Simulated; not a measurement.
# Au2Cr2S4Be2Ru, r2SCAN +U: a self-consistent calculation at fixed positions

Program: an electronic-structure code (development build), plane waves with its own PAW datasets. The cell is a stack of two films. It was generated, and needn't be a real material.

## Input

Lengths are in Å, energies in eV and positions fractional. Keys for the starting density, mixing and convergence are left out.

```yaml
crystal:
  lattice:
    - [3.353998, -0.049523, 0.016954]
    - [1.719887, -2.839963, 0.073096]
    - [0.092787, -0.408367, 19.219702]
  atoms:
    - { symbol: Au, position: [0.0542, 0.555883, 0.335315] }
    - { symbol: Au, position: [0.715054, 0.211244, 0.737812] }
    - { symbol: Cr, position: [0.677908, 0.221119, 0.133467], spin: 3.0 }
    - { symbol: Cr, position: [0.36838, 0.847422, 0.541822], spin: 3.0 }
    - { symbol: S, position: [0.401954, 0.879889, 0.062686] }
    - { symbol: S, position: [0.080406, 0.523117, 0.473797] }
    - { symbol: S, position: [0.030118, 0.539218, 0.205621] }
    - { symbol: S, position: [0.7358, 0.188636, 0.611146] }
    - { symbol: Be, position: [0.619088, 0.909678, 0.932191] }
    - { symbol: Be, position: [0.962241, 0.232528, 0.866893] }
    - { symbol: Ru, position: [0.294312, 0.584183, 0.89795], spin: 2.0 }
kpoints:
  mp_grid: { grid: [6, 6, 1], shift: [0.0, 0.5, 0.5] }
magnetization:
  spin_polarized: true
scf:
  occupations: { method: cold, width: 0.012 }
hamiltonian:
  pseudopotentials: { kind: paw }
  xc: r2scan
  hubbard:
    projectors: all-electron-ortho-atomic
    sites: [{ species: Cr, l: d, u_eff: 1.68 }]
basis:
  ecutwfc: 500
```

## Result

- Free energy: -42791.0852 eV per cell, -3890.0987 eV per atom (its zero depends on the PAW datasets)
- Energy extrapolated to zero smearing: -42791.0852 eV per cell
- Valence electrons: 110
- k-points at the start of the run: 18
- Spin: collinear
- Total spin moment of the cell: about 5.6 μB

Electrons near each atom are the smooth valence density's integral over a sphere (radii in Å: Au 1.40, Cr 1.40, S 1.32, Be 1.31, Ru 1.40). The spheres may overlap, only waves up to 11 Å⁻¹ are summed, and the values aren't ionic charges. The spin moments are the program's own, from other spheres that don't overlap.

| Atom | Electrons | Spin moment, μB |
|---|---|---|
| Au 1 | 17.64 | 0.00 |
| Au 2 | 17.66 | -0.01 |
| Cr 3 | 13.69 | 2.65 |
| Cr 4 | 13.85 | 2.59 |
| S 5 | 5.48 | -0.12 |
| S 6 | 5.53 | -0.09 |
| S 7 | 5.51 | -0.10 |
| S 8 | 5.60 | -0.08 |
| Be 9 | 3.19 | 0.00 |
| Be 10 | 3.47 | 0.00 |
| Ru 11 | 15.97 | -0.02 |

Long-wave Fourier components of the smooth valence density, as its integral over the cell times exp(-iG·r), in electrons:

| h k l | d, Å | Re | Im |
|---|---|---|---|
| 0 0 1 | 19.205 | -2.66 | 2.48 |
| 0 0 2 | 9.602 | -5.63 | 0.28 |
| 0 0 3 | 6.402 | -7.75 | 0.83 |
| 0 0 4 | 4.801 | -10.3 | -7.25 |
| 0 0 5 | 3.841 | -29.1 | 36.4 |
| 0 0 6 | 3.201 | -5.69 | -14.0 |
| 1 1 0 | 2.918 | 14.9 | 16.2 |
| 1 1 1 | 2.898 | 14.6 | 29.6 |
| 1 1 -1 | 2.872 | 7.48 | -11.7 |
| 1 0 0 | 2.843 | -2.20 | -0.41 |
| 1 0 -1 | 2.818 | -3.11 | 17.4 |
| 1 1 2 | 2.816 | -13.9 | -27.6 |
| 0 1 0 | 2.812 | -10.3 | -3.67 |
| 1 0 1 | 2.806 | -10.6 | -9.07 |

This state isn't known to be the ground state.
